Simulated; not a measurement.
# LuGa3TbPd3, PBE: a self-consistent calculation at fixed positions

Program: an electronic-structure code (development build), plane waves with its own PAW datasets. The cell is a stack of two films. It was generated, and needn't be a real material.

## Input

Lengths are in Å, energies in eV and positions fractional. Keys for the starting density, mixing and convergence are left out.

```yaml
crystal:
  lattice:
    - [4.089038, 0.024527, -0.04232]
    - [0.024527, 4.080659, 0.01442]
    - [-0.089184, 0.030388, 8.708157]
  atoms:
    - { symbol: Lu, position: [0.857353, 0.207073, 0.366719] }
    - { symbol: Ga, position: [0.840568, 0.683821, 0.11827] }
    - { symbol: Ga, position: [0.364584, 0.171129, 0.132789] }
    - { symbol: Ga, position: [0.354682, 0.692456, 0.373771] }
    - { symbol: Tb, position: [0.006217, 0.313992, 0.877171] }
    - { symbol: Pd, position: [0.048221, 0.813348, 0.649647] }
    - { symbol: Pd, position: [0.527768, 0.841172, 0.882916] }
    - { symbol: Pd, position: [0.494623, 0.320847, 0.644857] }
kpoints:
  mp_grid: { grid: [5, 5, 2], shift: [0.0, 0.5, 0.5] }
magnetization:
  spin_polarized: false
scf:
  occupations: { method: fermi_dirac }
  lower_state_search: "off"
hamiltonian:
  pseudopotentials: { kind: paw }
  xc: pbe
basis:
  ecutwfc: 420
```

## Result

- Free energy: -56942.3159 eV per cell, -7117.7895 eV per atom (its zero depends on the PAW datasets)
- Energy extrapolated to zero smearing: -56941.8681 eV per cell
- Valence electrons: 137
- k-points at the start of the run: 25
- Spin: not polarised

Electrons near each atom are the smooth valence density's integral over a sphere (radii in Å: Lu 1.40, Ga 1.40, Tb 1.40, Pd 1.40). The spheres may overlap, only waves up to 11 Å⁻¹ are summed, and the values aren't ionic charges.

| Atom | Electrons |
|---|---|
| Lu 1 | 22.93 |
| Ga 2 | 12.13 |
| Ga 3 | 12.09 |
| Ga 4 | 12.04 |
| Tb 5 | 17.14 |
| Pd 6 | 17.28 |
| Pd 7 | 17.44 |
| Pd 8 | 17.26 |

Long-wave Fourier components of the smooth valence density, as its integral over the cell times exp(-iG·r), in electrons:

| h k l | d, Å | Re | Im |
|---|---|---|---|
| 0 0 1 | 8.707 | -2.31 | 7.14 |
| 0 0 2 | 4.353 | -8.59 | 10.8 |
| 1 0 0 | 4.088 | 4.42 | 5.46 |
| 0 1 0 | 4.080 | 3.85 | -9.96 |
| 1 0 -1 | 3.730 | -11.6 | 3.78 |
| 0 1 1 | 3.705 | -5.31 | 5.02 |
| 0 1 -1 | 3.684 | 8.12 | 7.32 |
| 1 0 1 | 3.671 | 4.30 | -2.25 |
| 1 0 -2 | 3.011 | 9.22 | -5.75 |
| 0 1 2 | 2.988 | 8.44 | 6.08 |
| 0 1 -2 | 2.966 | -10.0 | 0.12 |
| 1 0 2 | 2.950 | -11.8 | 8.33 |
| 1 1 0 | 2.906 | 5.72 | -5.43 |
| 0 0 3 | 2.902 | 14.4 | -2.76 |

This state isn't known to be the ground state.
